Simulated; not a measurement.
# Cd6Ni18N6, r2SCAN: a self-consistent calculation at fixed positions

Program: an electronic-structure code (development build), plane waves with its own PAW datasets. The cell is a slab in vacuum. It was generated, and needn't be a real material.

## Input

Lengths are in Å, energies in eV and positions fractional. Keys for the starting density, mixing and convergence are left out.

```yaml
crystal:
  lattice:
    - [3.891775, 0.0, 0.0]
    - [-0.115254, -3.885142, 0.0]
    - [0.0, 0.0, 37.83149488]
  atoms:
    - { symbol: Cd, position: [0.030049, 0.00848, 0.27438813] }
    - { symbol: Cd, position: [0.070596, 0.012711, 0.37665185] }
    - { symbol: Cd, position: [0.07527, 0.000919, 0.47263314] }
    - { symbol: Cd, position: [0.114401, 0.035404, 0.57011338] }
    - { symbol: Cd, position: [0.108825, 0.051825, 0.6765035] }
    - { symbol: Cd, position: [0.148457, 0.034904, 0.77531948] }
    - { symbol: Ni, position: [0.032168, 0.461272, 0.22563895] }
    - { symbol: Ni, position: [0.023185, 0.489381, 0.32368905] }
    - { symbol: Ni, position: [0.039496, 0.504483, 0.42566352] }
    - { symbol: Ni, position: [0.086932, 0.521476, 0.52224491] }
    - { symbol: Ni, position: [0.058934, 0.514582, 0.62395343] }
    - { symbol: Ni, position: [0.120812, 0.5409, 0.72354824] }
    - { symbol: Ni, position: [0.519721, 0.482852, 0.27229428] }
    - { symbol: Ni, position: [0.517468, 0.540486, 0.37375499] }
    - { symbol: Ni, position: [0.558568, 0.529965, 0.47309768] }
    - { symbol: Ni, position: [0.58884, 0.529905, 0.57469999] }
    - { symbol: Ni, position: [0.641446, 0.543362, 0.67292884] }
    - { symbol: Ni, position: [0.669786, 0.562754, 0.77385421] }
    - { symbol: Ni, position: [0.46982, 0.979579, 0.22712407] }
    - { symbol: Ni, position: [0.513248, 0.978503, 0.32419676] }
    - { symbol: Ni, position: [0.564434, 0.0003, 0.42278479] }
    - { symbol: Ni, position: [0.579704, 0.020969, 0.52421097] }
    - { symbol: Ni, position: [0.622065, 0.03382, 0.62328685] }
    - { symbol: Ni, position: [0.63165, 0.028807, 0.72350248] }
    - { symbol: "N", position: [0.48, 0.492091, 0.22468052] }
    - { symbol: "N", position: [0.490173, 0.477636, 0.32310709] }
    - { symbol: "N", position: [0.545571, 0.507396, 0.42285301] }
    - { symbol: "N", position: [0.584226, 0.547794, 0.51982986] }
    - { symbol: "N", position: [0.547752, 0.521659, 0.62625192] }
    - { symbol: "N", position: [0.616675, 0.493605, 0.72313033] }
kpoints:
  mp_grid: { grid: [5, 5, 1], shift: [0.0, 0.5, 0.0] }
magnetization:
  spin_polarized: false
scf:
  occupations: { method: cold, width: 0.1365 }
  lower_state_search: "off"
hamiltonian:
  pseudopotentials: { kind: paw }
  xc: r2scan
efield:
  axis: 3
  dipole_correction: true
basis:
  ecutwfc: 500
```

## Result

- Free energy: -157131.1087 eV per cell, -5237.7036 eV per atom (its zero depends on the PAW datasets)
- Energy extrapolated to zero smearing: -157131.1231 eV per cell
- Valence electrons: 474
- k-points at the start of the run: 13
- Spin: not polarised

Electrons near each atom are the smooth valence density's integral over a sphere (radii in Å: Cd 1.40, Ni 1.38, N 1.02). The spheres may overlap, only waves up to 11 Å⁻¹ are summed, and the values aren't ionic charges.

| Atom | Electrons |
|---|---|
| Cd 1 | 19.04 |
| Cd 2 | 19.01 |
| Cd 3 | 19.02 |
| Cd 4 | 18.97 |
| Cd 5 | 18.99 |
| Cd 6 | 18.79 |
| Ni 7 | 18.09 |
| Ni 8 | 18.09 |
| Ni 9 | 18.10 |
| Ni 10 | 18.06 |
| Ni 11 | 18.06 |
| Ni 12 | 18.05 |
| Ni 13 | 18.36 |
| Ni 14 | 18.23 |
| Ni 15 | 18.47 |
| Ni 16 | 17.91 |
| Ni 17 | 18.37 |
| Ni 18 | 17.60 |
| Ni 19 | 17.95 |
| Ni 20 | 18.04 |
| Ni 21 | 18.13 |
| Ni 22 | 18.12 |
| Ni 23 | 18.00 |
| Ni 24 | 18.16 |
| N 25 | 5.07 |
| N 26 | 5.07 |
| N 27 | 5.08 |
| N 28 | 5.10 |
| N 29 | 5.07 |
| N 30 | 5.06 |

Long-wave Fourier components of the smooth valence density, as its integral over the cell times exp(-iG·r), in electrons:

| h k l | d, Å | Re | Im |
|---|---|---|---|
| 0 0 1 | 37.831 | -240 | -3.76 |
| 0 0 2 | 18.916 | -73.7 | 0.68 |
| 0 0 3 | 12.611 | 49.1 | 0.46 |
| 0 0 4 | 9.458 | 64.8 | 4.76 |
| 0 0 5 | 7.566 | -2.55 | -4.45 |
| 0 0 6 | 6.305 | -45.7 | -3.58 |
| 0 0 7 | 5.404 | -19.4 | 4.26 |
| 0 0 8 | 4.729 | 21.9 | 1.24 |
| 0 0 9 | 4.204 | 30.8 | 6.14 |
| 1 0 0 | 3.890 | -14.7 | -0.76 |
| 0 1 0 | 3.885 | -18.9 | 3.80 |
| 1 0 1 | 3.870 | -11.1 | 6.90 |
| 1 0 -1 | 3.870 | 28.9 | -13.3 |
| 0 1 1 | 3.865 | 7.08 | -2.36 |

This state isn't known to be the ground state.
